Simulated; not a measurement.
# Tb2In2Ag3, PBE: a self-consistent calculation at fixed positions

Program: an electronic-structure code (development build), plane waves with its own PAW datasets. The cell is a crystal's, with a point defect. It was generated, and needn't be a real material.

## Input

Lengths are in Å, energies in eV and positions fractional. Keys for the starting density, mixing and convergence are left out.

```yaml
crystal:
  lattice:
    - [-3.494335, -0.008666, 3.478203]
    - [3.479983, 0.006131, 3.463851]
    - [0.014797, 6.964473, -0.002535]
  atoms:
    - { symbol: Tb, position: [0.035046, 0.98768, 0.495242] }
    - { symbol: Tb, position: [0.507052, 0.530503, 0.014071] }
    - { symbol: In, position: [0.070354, 0.969598, 0.038241] }
    - { symbol: In, position: [0.474461, 0.550109, 0.498681] }
    - { symbol: Ag, position: [0.025583, 0.481861, 0.243788] }
    - { symbol: Ag, position: [0.029279, 0.529919, 0.765757] }
    - { symbol: Ag, position: [0.491504, 0.975357, 0.223751] }
kpoints:
  mp_grid: { grid: [4, 4, 3], shift: [0.0, 0.5, 0.0] }
magnetization:
  spin_polarized: false
scf:
  occupations: { method: fermi_dirac }
  lower_state_search: "off"
hamiltonian:
  pseudopotentials: { kind: paw }
  xc: pbe
basis:
  ecutwfc: 420
```

## Result

- Free energy: -53845.4337 eV per cell, -7692.2048 eV per atom (its zero depends on the PAW datasets)
- Energy extrapolated to zero smearing: -53844.5586 eV per cell
- Valence electrons: 121
- k-points at the start of the run: 24
- Spin: not polarised

Electrons near each atom are the smooth valence density's integral over a sphere (radii in Å: Tb 1.40, In 1.40, Ag 1.40). The spheres may overlap, only waves up to 11 Å⁻¹ are summed, and the values aren't ionic charges.

| Atom | Electrons |
|---|---|
| Tb 1 | 16.88 |
| Tb 2 | 16.96 |
| In 3 | 11.65 |
| In 4 | 11.49 |
| Ag 5 | 18.19 |
| Ag 6 | 18.11 |
| Ag 7 | 18.33 |

Long-wave Fourier components of the smooth valence density, as its integral over the cell times exp(-iG·r), in electrons:

| h k l | d, Å | Re | Im |
|---|---|---|---|
| 0 0 1 | 6.964 | 4.90 | -22.2 |
| 1 0 0 | 4.930 | 14.5 | -15.2 |
| 0 1 0 | 4.910 | -15.4 | 13.0 |
| 1 0 -1 | 4.031 | -9.09 | -12.7 |
| 0 1 1 | 4.018 | -10.9 | -14.7 |
| 1 0 1 | 4.017 | -12.0 | 14.3 |
| 0 1 -1 | 4.008 | -7.87 | 16.6 |
| 1 -1 0 | 3.487 | -1.67 | 2.11 |
| 0 0 2 | 3.482 | 0.95 | -8.15 |
| 1 1 0 | 3.471 | 1.50 | -5.44 |
| 1 -1 -1 | 3.123 | -8.23 | -11.7 |
| 1 -1 1 | 3.113 | -0.52 | 6.85 |
| 1 1 -1 | 3.107 | 3.15 | -11.8 |
| 1 1 1 | 3.106 | -11.9 | 8.40 |

This state isn't known to be the ground state.
